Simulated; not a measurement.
# Nb2MnSr3O9, r2SCAN: a self-consistent calculation at fixed positions

Program: an electronic-structure code (development build), plane waves with its own PAW datasets. The cell is a known structure type with other elements put in, at an estimated volume. It was generated, and needn't be a real material.

## Input

Lengths are in Å, energies in eV and positions fractional. Keys for the starting density, mixing and convergence are left out.

```yaml
crystal:
  lattice:
    - [2.858231, 4.950589, 0.0]
    - [-2.858222, 4.950589, 0.0]
    - [0.0, 0.0, 7.025648]
  atoms:
    - { symbol: Nb, position: [0.3333, 0.3334, 0.174] }
    - { symbol: Nb, position: [0.6667, 0.6666, 0.826] }
    - { symbol: Mn, position: [0.0, 0.0, 0.5] }
    - { symbol: Sr, position: [0.0, 0.0, 0.0] }
    - { symbol: Sr, position: [0.3333, 0.3334, 0.6659] }
    - { symbol: Sr, position: [0.6667, 0.6666, 0.3341] }
    - { symbol: O, position: [0.5, 0.5, 0.0] }
    - { symbol: O, position: [0.0, 0.5, 0.0] }
    - { symbol: O, position: [0.5, 0.0, 0.0] }
    - { symbol: O, position: [0.1732, 0.1732, 0.3216] }
    - { symbol: O, position: [0.6536, 0.1732, 0.3216] }
    - { symbol: O, position: [0.1732, 0.6536, 0.3216] }
    - { symbol: O, position: [0.3464, 0.8268, 0.6784] }
    - { symbol: O, position: [0.8268, 0.8268, 0.6784] }
    - { symbol: O, position: [0.8268, 0.3464, 0.6784] }
kpoints:
  mp_grid: { grid: [4, 4, 3], shift: [0.0, 0.0, 0.5] }
magnetization:
  spin_polarized: false
scf:
  occupations: { method: gaussian, width: 0.1305 }
  lower_state_search: "off"
hamiltonian:
  pseudopotentials: { kind: paw }
  xc: r2scan
basis:
  ecutwfc: 500
```

## Result

- Free energy: -28833.5342 eV per cell, -1922.2356 eV per atom (its zero depends on the PAW datasets)
- Energy extrapolated to zero smearing: -28833.4961 eV per cell
- Valence electrons: 125
- k-points at the start of the run: 17
- Spin: not polarised

Electrons near each atom are the smooth valence density's integral over a sphere (radii in Å: Nb 1.40, Mn 1.40, Sr 1.40, O 0.95). The spheres may overlap, only waves up to 11 Å⁻¹ are summed, and the values aren't ionic charges.

| Atom | Electrons |
|---|---|
| Nb 1 | 12.29 |
| Nb 2 | 12.29 |
| Mn 3 | 14.46 |
| Sr 4 | 7.98 |
| Sr 5 | 7.97 |
| Sr 6 | 7.97 |
| O 7 | 5.79 |
| O 8 | 5.79 |
| O 9 | 5.79 |
| O 10 | 5.76 |
| O 11 | 5.76 |
| O 12 | 5.76 |
| O 13 | 5.76 |
| O 14 | 5.76 |
| O 15 | 5.76 |

Long-wave Fourier components of the smooth valence density, as its integral over the cell times exp(-iG·r), in electrons:

| h k l | d, Å | Re | Im |
|---|---|---|---|
| 0 0 1 | 7.026 | -1.34 | 0.00 |
| 1 1 0 | 4.951 | 1.53 | 0.00 |
| 1 0 0 | 4.951 | 1.53 | 0.00 |
| 0 1 0 | 4.951 | 1.52 | 0.00 |
| 1 1 1 | 4.047 | -0.52 | 0.00 |
| 1 1 -1 | 4.047 | -26.4 | 0.00 |
| 1 0 1 | 4.047 | -26.4 | 0.00 |
| 1 0 -1 | 4.047 | -0.52 | 0.00 |
| 0 1 1 | 4.047 | -26.4 | 0.00 |
| 0 1 -1 | 4.047 | -0.53 | 0.00 |
| 0 0 2 | 3.513 | -1.20 | 0.00 |
| 1 1 2 | 2.865 | 22.7 | 0.00 |
| 1 1 -2 | 2.865 | 4.96 | 0.00 |
| 1 0 2 | 2.865 | 4.96 | 0.00 |

This state isn't known to be the ground state.
